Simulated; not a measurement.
# O10RbNb3Sr2, a composed functional: a self-consistent calculation at fixed positions

Program: an electronic-structure code (development build), plane waves with its own PAW datasets. The cell is strained, with displaced atoms. It was generated, and needn't be a real material.

## Input

Lengths are in Å, energies in eV and positions fractional. Keys for the starting density, mixing and convergence are left out.

```yaml
crystal:
  lattice:
    - [3.89764858, 0.04004958, 0.04063852]
    - [0.04004958, 3.97801286, 0.01596734]
    - [0.15935466, 0.06261227, 15.63493233]
  atoms:
    - { symbol: O, position: [0.99118819, 0.50673383, 0.26497837] }
    - { symbol: O, position: [0.49824234, 0.99135739, 0.26443601] }
    - { symbol: O, position: [0.99809668, 0.50052604, 0.73643117] }
    - { symbol: O, position: [0.49938118, 0.99819465, 0.7339723] }
    - { symbol: O, position: [0.0074258, 0.99850464, 0.40051961] }
    - { symbol: O, position: [0.99754333, 0.00148973, 0.60043724] }
    - { symbol: Rb, position: [0.50094623, 0.50199279, 0.50315724] }
    - { symbol: O, position: [0.99032724, 0.51011744, 0.00125544] }
    - { symbol: O, position: [0.49571151, 0.99741684, 0.99955413] }
    - { symbol: Nb, position: [0.0021921, 0.00121263, 0.99952497] }
    - { symbol: Nb, position: [0.9974703, 0.99830598, 0.28947868] }
    - { symbol: Nb, position: [0.99429599, 0.99558753, 0.71176438] }
    - { symbol: Sr, position: [0.49638198, 0.50914695, 0.14840047] }
    - { symbol: Sr, position: [0.49320644, 0.5010476, 0.85518836] }
    - { symbol: O, position: [0.00475418, 0.99103137, 0.13038656] }
    - { symbol: O, position: [0.00218174, 0.99602311, 0.86996784] }
kpoints:
  mp_grid: { grid: [5, 5, 2], shift: [0.5, 0.5, 0.0] }
magnetization:
  spin_polarized: false
scf:
  occupations: { method: fermi_dirac }
hamiltonian:
  pseudopotentials: { kind: paw }
  xc: { exchange: rpw86, correlation: pbe }
basis:
  ecutwfc: 420
```

## Result

- Free energy: -29997.1432 eV per cell, -1874.8214 eV per atom (its zero depends on the PAW datasets)
- Energy extrapolated to zero smearing: -29997.1431 eV per cell
- Valence electrons: 128
- k-points at the start of the run: 26
- Spin: not polarised

Electrons near each atom are the smooth valence density's integral over a sphere (radii in Å: O 0.95, Rb 1.40, Nb 1.40, Sr 1.40). The spheres may overlap, only waves up to 11 Å⁻¹ are summed, and the values aren't ionic charges.

| Atom | Electrons |
|---|---|
| O 1 | 5.76 |
| O 2 | 5.79 |
| O 3 | 5.76 |
| O 4 | 5.79 |
| O 5 | 5.75 |
| O 6 | 5.75 |
| Rb 7 | 7.42 |
| O 8 | 5.78 |
| O 9 | 5.82 |
| Nb 10 | 12.03 |
| Nb 11 | 12.24 |
| Nb 12 | 12.26 |
| Sr 13 | 8.02 |
| Sr 14 | 8.01 |
| O 15 | 5.68 |
| O 16 | 5.69 |

Long-wave Fourier components of the smooth valence density, as its integral over the cell times exp(-iG·r), in electrons:

| h k l | d, Å | Re | Im |
|---|---|---|---|
| 0 0 1 | 15.632 | 17.6 | 0.09 |
| 0 0 2 | 7.816 | -14.1 | -0.09 |
| 0 0 3 | 5.211 | 14.9 | 0.70 |
| 0 1 0 | 3.977 | 28.5 | 2.16 |
| 0 0 4 | 3.908 | 23.7 | 0.06 |
| 1 0 0 | 3.896 | 28.2 | 0.01 |
| 0 1 1 | 3.862 | 1.85 | 0.75 |
| 0 1 -1 | 3.847 | 0.43 | 0.60 |
| 1 0 1 | 3.799 | 1.12 | -0.36 |
| 1 0 -1 | 3.763 | 1.38 | -0.35 |
| 0 1 2 | 3.556 | -5.12 | -0.35 |
| 0 1 -2 | 3.534 | -5.74 | -0.72 |
| 1 0 2 | 3.516 | -5.09 | -0.12 |
| 1 0 -2 | 3.459 | -5.73 | -0.80 |

This state isn't known to be the ground state.
